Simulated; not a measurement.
# Ba2CuWO6, PBE: a self-consistent calculation at fixed positions

Program: an electronic-structure code (development build), plane waves with its own PAW datasets. The cell is strained, with displaced atoms. It was generated, and needn't be a real material.

## Input

Lengths are in Å, energies in eV and positions fractional. Keys for the starting density, mixing and convergence are left out.

```yaml
crystal:
  lattice:
    - [0.00789, 5.67917, 0.163712]
    - [5.358953, 0.00789, -0.100643]
    - [2.761526, 2.71648, -4.384064]
  atoms:
    - { symbol: Ba, position: [0.742445, 0.23063, 0.518926] }
    - { symbol: Ba, position: [0.269017, 0.755072, 0.49387] }
    - { symbol: Cu, position: [0.998679, 0.984597, 0.994374] }
    - { symbol: W, position: [0.506452, 0.514237, 0.9813] }
    - { symbol: O, position: [0.241988, 0.255643, 0.993955] }
    - { symbol: O, position: [0.277202, 0.751667, 0.002933] }
    - { symbol: O, position: [0.765075, 0.71319, 0.011857] }
    - { symbol: O, position: [0.718122, 0.243037, 0.996007] }
    - { symbol: O, position: [0.276914, 0.27842, 0.459462] }
    - { symbol: O, position: [0.728864, 0.716998, 0.566045] }
kpoints:
  mp_grid: { grid: [4, 4, 4], shift: [0.0, 0.0, 0.5] }
magnetization:
  spin_polarized: false
scf:
  occupations: { method: fermi_dirac }
  lower_state_search: "off"
hamiltonian:
  pseudopotentials: { kind: paw }
  xc: pbe
basis:
  ecutwfc: 420
```

## Result

- Free energy: -32320.1473 eV per cell, -3232.0147 eV per atom (its zero depends on the PAW datasets)
- Energy extrapolated to zero smearing: -32320.0881 eV per cell
- Valence electrons: 89
- k-points at the start of the run: 32
- Spin: not polarised

Electrons near each atom are the smooth valence density's integral over a sphere (radii in Å: Ba 1.40, Cu 1.40, W 1.40, O 0.95). The spheres may overlap, only waves up to 11 Å⁻¹ are summed, and the values aren't ionic charges.

| Atom | Electrons |
|---|---|
| Ba 1 | 7.42 |
| Ba 2 | 7.41 |
| Cu 3 | 18.78 |
| W 4 | 13.64 |
| O 5 | 5.68 |
| O 6 | 5.78 |
| O 7 | 5.74 |
| O 8 | 5.74 |
| O 9 | 5.65 |
| O 10 | 5.78 |

Long-wave Fourier components of the smooth valence density, as its integral over the cell times exp(-iG·r), in electrons:

| h k l | d, Å | Re | Im |
|---|---|---|---|
| 1 0 0 | 4.900 | 2.48 | 0.52 |
| 0 1 1 | 4.654 | 4.57 | 1.98 |
| 1 0 1 | 4.650 | 3.81 | 0.14 |
| 0 1 0 | 4.505 | 4.28 | 2.23 |
| 0 0 1 | 4.408 | 25.8 | 2.84 |
| 1 1 1 | 3.903 | 24.6 | 1.33 |
| 1 -1 0 | 3.886 | 24.8 | -1.65 |
| 1 -1 -1 | 3.015 | 19.6 | -3.83 |
| 1 1 0 | 2.941 | 19.1 | 0.29 |
| 1 1 2 | 2.903 | 18.7 | 4.12 |
| 2 0 1 | 2.836 | 19.1 | -0.46 |
| 1 -1 1 | 2.824 | 18.3 | -0.63 |
| 0 2 1 | 2.678 | 17.1 | 0.82 |
| 1 0 -1 | 2.673 | 11.1 | 0.92 |

This state isn't known to be the ground state.
